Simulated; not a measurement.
# Na4, a composed functional: a self-consistent calculation at fixed positions

Program: an electronic-structure code (development build), plane waves with its own PAW datasets. The cell is a known structure type with other elements put in, at an estimated volume. It was generated, and needn't be a real material.

## Input

Lengths are in Å, energies in eV and positions fractional. Keys for the starting density, mixing and convergence are left out.

```yaml
crystal:
  lattice:
    - [1.592458, 2.758216, 0.0]
    - [-1.592458, 2.758216, 0.0]
    - [0.0, 0.0, 10.313847]
  atoms:
    - { symbol: Na, position: [0.0, 0.0, 0.0] }
    - { symbol: Na, position: [0.0, 0.0, 0.5] }
    - { symbol: Na, position: [0.33333, 0.33334, 0.75] }
    - { symbol: Na, position: [0.66666, 0.66667, 0.25] }
kpoints:
  mp_grid: { grid: [6, 6, 2], shift: [0.0, 0.0, 0.5] }
magnetization:
  spin_polarized: false
scf:
  occupations: { method: fermi_dirac }
  lower_state_search: "off"
hamiltonian:
  pseudopotentials: { kind: paw }
  xc: { exchange: r2scan, correlation: pbe }
basis:
  ecutwfc: 500
```

## Result

- Free energy: -5953.0211 eV per cell, -1488.2553 eV per atom (its zero depends on the PAW datasets)
- Energy extrapolated to zero smearing: -5952.9857 eV per cell
- Valence electrons: 36
- k-points at the start of the run: 7
- Spin: not polarised

Electrons near each atom are the smooth valence density's integral over a sphere (radii in Å: Na 1.40). The spheres may overlap, only waves up to 11 Å⁻¹ are summed, and the values aren't ionic charges.

| Atom | Electrons |
|---|---|
| Na 1 | 8.37 |
| Na 2 | 8.37 |
| Na 3 | 8.37 |
| Na 4 | 8.37 |

Long-wave Fourier components of the smooth valence density, as its integral over the cell times exp(-iG·r), in electrons:

| h k l | d, Å | Re | Im |
|---|---|---|---|
| 1 0 0 | 2.758 | 6.36 | 0.00 |
| 0 1 0 | 2.758 | 6.36 | 0.00 |
| 1 1 0 | 2.758 | 6.36 | 0.00 |
| 0 1 1 | 2.665 | 10.9 | 0.00 |
| 0 1 -1 | 2.665 | -10.9 | 0.00 |
| 1 0 1 | 2.665 | 10.9 | 0.00 |
| 1 0 -1 | 2.665 | -10.9 | 0.00 |
| 1 1 1 | 2.665 | -10.9 | 0.00 |
| 1 1 -1 | 2.665 | 10.9 | 0.00 |
| 0 0 4 | 2.579 | 24.8 | 0.00 |
| 0 1 2 | 2.432 | 18.1 | 0.00 |
| 0 1 -2 | 2.432 | 18.1 | 0.00 |
| 1 0 2 | 2.432 | 18.1 | 0.00 |
| 1 0 -2 | 2.432 | 18.1 | 0.00 |

This state isn't known to be the ground state.
